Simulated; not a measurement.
# Hg4Cd4Br4Se4, PBE: a self-consistent calculation at fixed positions

Program: an electronic-structure code (development build), plane waves with its own PAW datasets. The cell is a known structure type with other elements put in, at an estimated volume. It was generated, and needn't be a real material.

## Input

Lengths are in Å, energies in eV and positions fractional. Keys for the starting density, mixing and convergence are left out.

```yaml
crystal:
  lattice:
    - [9.106472, 0.0, 0.0]
    - [4.553236, -9.28773, 0.0]
    - [0.0, 0.0, -4.662625]
  atoms:
    - { symbol: Hg, position: [0.7382, 0.0, 0.5] }
    - { symbol: Hg, position: [0.2618, 0.0, 0.5] }
    - { symbol: Hg, position: [0.8529, 0.2942, 0.5] }
    - { symbol: Hg, position: [0.1471, 0.7058, 0.5] }
    - { symbol: Cd, position: [0.5736, 0.2794, 0.0] }
    - { symbol: Cd, position: [0.4264, 0.7206, 0.0] }
    - { symbol: Cd, position: [0.853, 0.7206, 0.0] }
    - { symbol: Cd, position: [0.147, 0.2794, 0.0] }
    - { symbol: Br, position: [0.7525, 0.495, 0.0] }
    - { symbol: Br, position: [0.2475, 0.505, 0.0] }
    - { symbol: Br, position: [0.5, 0.0, 0.0] }
    - { symbol: Br, position: [0.0, 0.0, 0.0] }
    - { symbol: Se, position: [0.6078, 0.2586, 0.5] }
    - { symbol: Se, position: [0.3922, 0.7414, 0.5] }
    - { symbol: Se, position: [0.8664, 0.7414, 0.5] }
    - { symbol: Se, position: [0.1336, 0.2586, 0.5] }
kpoints:
  mp_grid: { grid: [3, 2, 4], shift: [0.0, 0.0, 0.0] }
magnetization:
  spin_polarized: false
scf:
  occupations: { method: fermi_dirac }
  lower_state_search: "off"
hamiltonian:
  pseudopotentials: { kind: paw }
  xc: pbe
basis:
  ecutwfc: 420
```

## Result

- Free energy: -121278.0126 eV per cell, -7579.8758 eV per atom (its zero depends on the PAW datasets)
- Energy extrapolated to zero smearing: -121277.9131 eV per cell
- Valence electrons: 252
- k-points at the start of the run: 12
- Spin: not polarised

Electrons near each atom are the smooth valence density's integral over a sphere (radii in Å: Hg 1.40, Cd 1.40, Br 1.40, Se 1.40). The spheres may overlap, only waves up to 11 Å⁻¹ are summed, and the values aren't ionic charges.

| Atom | Electrons |
|---|---|
| Hg 1 | 18.74 |
| Hg 2 | 18.74 |
| Hg 3 | 18.74 |
| Hg 4 | 18.74 |
| Cd 5 | 18.96 |
| Cd 6 | 18.96 |
| Cd 7 | 18.96 |
| Cd 8 | 18.96 |
| Br 9 | 6.09 |
| Br 10 | 6.09 |
| Br 11 | 6.05 |
| Br 12 | 6.02 |
| Se 13 | 15.51 |
| Se 14 | 15.51 |
| Se 15 | 15.51 |
| Se 16 | 15.51 |

Long-wave Fourier components of the smooth valence density, as its integral over the cell times exp(-iG·r), in electrons:

| h k l | d, Å | Re | Im |
|---|---|---|---|
| 0 1 0 | 9.288 | 10.2 | 0.00 |
| 1 0 0 | 8.177 | 5.58 | 0.00 |
| 1 1 0 | 8.177 | 5.58 | 0.00 |
| 1 2 0 | 5.120 | -17.1 | 0.00 |
| 1 -1 0 | 5.120 | -17.1 | 0.00 |
| 0 0 1 | 4.663 | -32.2 | 0.00 |
| 0 2 0 | 4.644 | -90.6 | 0.00 |
| 2 1 0 | 4.553 | -91.7 | 0.00 |
| 0 1 1 | 4.167 | -31.1 | 0.00 |
| 0 1 -1 | 4.167 | -31.1 | 0.00 |
| 2 0 0 | 4.088 | -25.3 | 0.00 |
| 2 2 0 | 4.088 | -25.3 | 0.00 |
| 1 0 1 | 4.050 | -22.2 | 0.00 |
| 1 0 -1 | 4.050 | -22.2 | 0.00 |

This state isn't known to be the ground state.
